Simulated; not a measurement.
# SLa, revPBE: a self-consistent calculation at fixed positions

Program: an electronic-structure code (development build), plane waves with its own PAW datasets. The cell is a known structure type with other elements put in, then strained and with its atoms displaced. It was generated, and needn't be a real material.

## Input

Lengths are in Å, energies in eV and positions fractional. Keys for the starting density, mixing and convergence are left out.

```yaml
crystal:
  lattice:
    - [-0.00224, 2.971613, 2.960455]
    - [2.971796, 0.012976, 2.945239]
    - [2.990101, 2.974702, -0.005329]
  atoms:
    - { symbol: S, position: [0.501083, 0.495142, 0.500344] }
    - { symbol: La, position: [0.001828, 0.011819, 0.997103] }
kpoints:
  mp_grid: { grid: [5, 5, 5], shift: [0.5, 0.0, 0.0] }
magnetization:
  spin_polarized: false
scf:
  occupations: { method: fermi_dirac, width: 0.0106 }
  lower_state_search: "off"
hamiltonian:
  pseudopotentials: { kind: paw }
  xc: revpbe
basis:
  ecutwfc: 420
```

## Result

- Free energy: -7165.7811 eV per cell, -3582.8906 eV per atom (its zero depends on the PAW datasets)
- Energy extrapolated to zero smearing: -7165.7809 eV per cell
- Valence electrons: 17
- k-points at the start of the run: 63
- Spin: not polarised

Electrons near each atom are the smooth valence density's integral over a sphere (radii in Å: S 1.32, La 1.40). The spheres may overlap, only waves up to 11 Å⁻¹ are summed, and the values aren't ionic charges.

| Atom | Electrons |
|---|---|
| S 1 | 5.41 |
| La 2 | 8.22 |

Long-wave Fourier components of the smooth valence density, as its integral over the cell times exp(-iG·r), in electrons:

| h k l | d, Å | Re | Im |
|---|---|---|---|
| 0 0 1 | 3.437 | 1.65 | 0.10 |
| 1 0 0 | 3.433 | 1.66 | -0.03 |
| 1 1 1 | 3.429 | 1.64 | -0.41 |
| 0 1 0 | 3.409 | 1.62 | -0.47 |
| 0 1 1 | 2.982 | 6.59 | -0.15 |
| 1 0 1 | 2.967 | 6.54 | 0.00 |
| 1 1 0 | 2.955 | 6.46 | -0.27 |
| 1 1 2 | 2.109 | 2.73 | -0.06 |
| 1 0 -1 | 2.107 | 2.73 | -0.05 |
| 1 -1 0 | 2.098 | 2.68 | 0.07 |
| 2 1 1 | 2.097 | 2.67 | -0.12 |
| 1 2 1 | 2.092 | 2.63 | -0.18 |
| 0 1 -1 | 2.090 | 2.63 | -0.12 |
| 0 1 2 | 1.801 | 0.51 | -0.04 |

This state isn't known to be the ground state.
